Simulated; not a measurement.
# Ni4Li2InSn, PBE +U: a self-consistent calculation at fixed positions

Program: an electronic-structure code (development build), plane waves with its own PAW datasets. The cell is a crystal's, with a point defect. It was generated, and needn't be a real material.

## Input

Lengths are in Å, energies in eV and positions fractional. Keys for the starting density, mixing and convergence are left out.

```yaml
crystal:
  lattice:
    - [-3.020571, 6.039153, 3.050577]
    - [3.010371, -0.000677, 3.041731]
    - [3.016067, 3.020511, -0.006373]
  atoms:
    - { symbol: Ni, position: [0.111898, 0.366018, 0.26428] }
    - { symbol: Ni, position: [0.619798, 0.959303, 0.224953] }
    - { symbol: Ni, position: [0.369583, 0.096556, 0.770171] }
    - { symbol: Ni, position: [0.890189, 0.629591, 0.793217] }
    - { symbol: Li, position: [0.233086, 0.764019, 0.4936] }
    - { symbol: Li, position: [0.714832, 0.183527, 0.564785] }
    - { symbol: In, position: [0.987947, 0.014271, 0.955275] }
    - { symbol: Sn, position: [0.478485, 0.534626, 0.992146] }
kpoints:
  mp_grid: { grid: [3, 5, 5], shift: [0.0, 0.0, 0.0] }
magnetization:
  spin_polarized: true
scf:
  occupations: { method: fermi_dirac }
hamiltonian:
  pseudopotentials: { kind: paw }
  xc: pbe
  hubbard:
    projectors: all-electron-ortho-atomic
    sites: [{ species: Ni, l: d, u_eff: 1.61 }]
basis:
  ecutwfc: 420
```

## Result

- Free energy: -35387.9095 eV per cell, -4423.4887 eV per atom (its zero depends on the PAW datasets)
- Energy extrapolated to zero smearing: -35387.8369 eV per cell
- Valence electrons: 105
- k-points at the start of the run: 38
- Spin: collinear, with every site's spin moment under 0.01 μB

Electrons near each atom are the smooth valence density's integral over a sphere (radii in Å: Ni 1.38, Li 1.40, In 1.40, Sn 1.40). The spheres may overlap, only waves up to 11 Å⁻¹ are summed, and the values aren't ionic charges.

| Atom | Electrons |
|---|---|
| Ni 1 | 17.63 |
| Ni 2 | 17.60 |
| Ni 3 | 17.69 |
| Ni 4 | 17.66 |
| Li 5 | 3.14 |
| Li 6 | 3.18 |
| In 7 | 11.85 |
| Sn 8 | 12.51 |

Long-wave Fourier components of the smooth valence density, as its integral over the cell times exp(-iG·r), in electrons:

| h k l | d, Å | Re | Im |
|---|---|---|---|
| 1 0 0 | 6.998 | 0.98 | -1.82 |
| 0 1 0 | 3.666 | 7.10 | -3.56 |
| 1 0 1 | 3.647 | -0.57 | 5.38 |
| 0 1 1 | 3.638 | -8.22 | 4.63 |
| 0 0 1 | 3.501 | 20.2 | 3.16 |
| 2 0 0 | 3.499 | 18.6 | 2.34 |
| 1 -1 0 | 3.492 | 1.66 | 2.50 |
| 1 1 1 | 3.491 | 13.1 | 1.68 |
| 1 1 0 | 3.047 | -33.5 | 3.87 |
| 2 0 1 | 3.020 | -34.5 | 9.26 |
| 1 -1 -1 | 3.016 | -34.2 | -7.26 |
| 1 0 -1 | 2.786 | -2.45 | 1.11 |
| 2 1 1 | 2.781 | -10.7 | 1.66 |
| 2 -1 0 | 2.769 | 4.90 | -5.01 |

This state isn't known to be the ground state.
